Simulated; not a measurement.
# La2S2O2Ag2, r2SCAN: a self-consistent calculation at fixed positions

Program: an electronic-structure code (development build), plane waves with its own PAW datasets. The cell is strained, with displaced atoms. It was generated, and needn't be a real material.

## Input

Lengths are in Å, energies in eV and positions fractional. Keys for the starting density, mixing and convergence are left out.

```yaml
crystal:
  lattice:
    - [3.96191, -0.05575, 0.020939]
    - [-0.05575, 3.926889, 0.093262]
    - [0.046661, 0.207827, 9.04778]
  atoms:
    - { symbol: La, position: [0.258621, 0.29811, 0.143402] }
    - { symbol: La, position: [0.734099, 0.75325, 0.871362] }
    - { symbol: S, position: [0.262399, 0.242881, 0.690928] }
    - { symbol: S, position: [0.777214, 0.81159, 0.304982] }
    - { symbol: O, position: [0.698532, 0.23449, 0.990391] }
    - { symbol: O, position: [0.240095, 0.746088, 0.977483] }
    - { symbol: Ag, position: [0.740299, 0.378347, 0.520453] }
    - { symbol: Ag, position: [0.222231, 0.7406, 0.496253] }
kpoints:
  mp_grid: { grid: [5, 5, 2], shift: [0.5, 0.5, 0.0] }
magnetization:
  spin_polarized: false
scf:
  occupations: { method: fermi_dirac }
  lower_state_search: "off"
hamiltonian:
  pseudopotentials: { kind: paw }
  xc: r2scan
basis:
  ecutwfc: 500
```

## Result

- Free energy: -30696.6760 eV per cell, -3837.0845 eV per atom (its zero depends on the PAW datasets)
- Energy extrapolated to zero smearing: -30696.6760 eV per cell
- Valence electrons: 84
- k-points at the start of the run: 26
- Spin: not polarised

Electrons near each atom are the smooth valence density's integral over a sphere (radii in Å: La 1.40, S 1.32, O 0.95, Ag 1.40). The spheres may overlap, only waves up to 11 Å⁻¹ are summed, and the values aren't ionic charges.

| Atom | Electrons |
|---|---|
| La 1 | 8.28 |
| La 2 | 8.51 |
| S 3 | 5.42 |
| S 4 | 5.43 |
| O 5 | 5.81 |
| O 6 | 5.83 |
| Ag 7 | 18.35 |
| Ag 8 | 18.33 |

Long-wave Fourier components of the smooth valence density, as its integral over the cell times exp(-iG·r), in electrons:

| h k l | d, Å | Re | Im |
|---|---|---|---|
| 0 0 1 | 9.040 | -15.5 | 2.50 |
| 0 0 2 | 4.520 | 33.1 | -0.99 |
| 1 0 0 | 3.961 | -0.20 | -0.07 |
| 0 1 0 | 3.922 | -11.2 | 4.60 |
| 0 1 1 | 3.662 | 9.68 | -4.84 |
| 1 0 1 | 3.643 | -6.79 | -1.01 |
| 1 0 -1 | 3.612 | -0.37 | 1.42 |
| 0 1 -1 | 3.538 | 10.2 | -2.63 |
| 0 1 2 | 3.034 | -25.0 | 8.97 |
| 0 0 3 | 3.013 | -17.8 | 7.77 |
| 1 0 2 | 2.996 | -6.71 | 0.74 |
| 1 0 -2 | 2.962 | 6.79 | -0.10 |
| 0 1 -2 | 2.896 | 4.32 | 0.68 |
| 1 -1 0 | 2.828 | -16.8 | -10.2 |

This state isn't known to be the ground state.
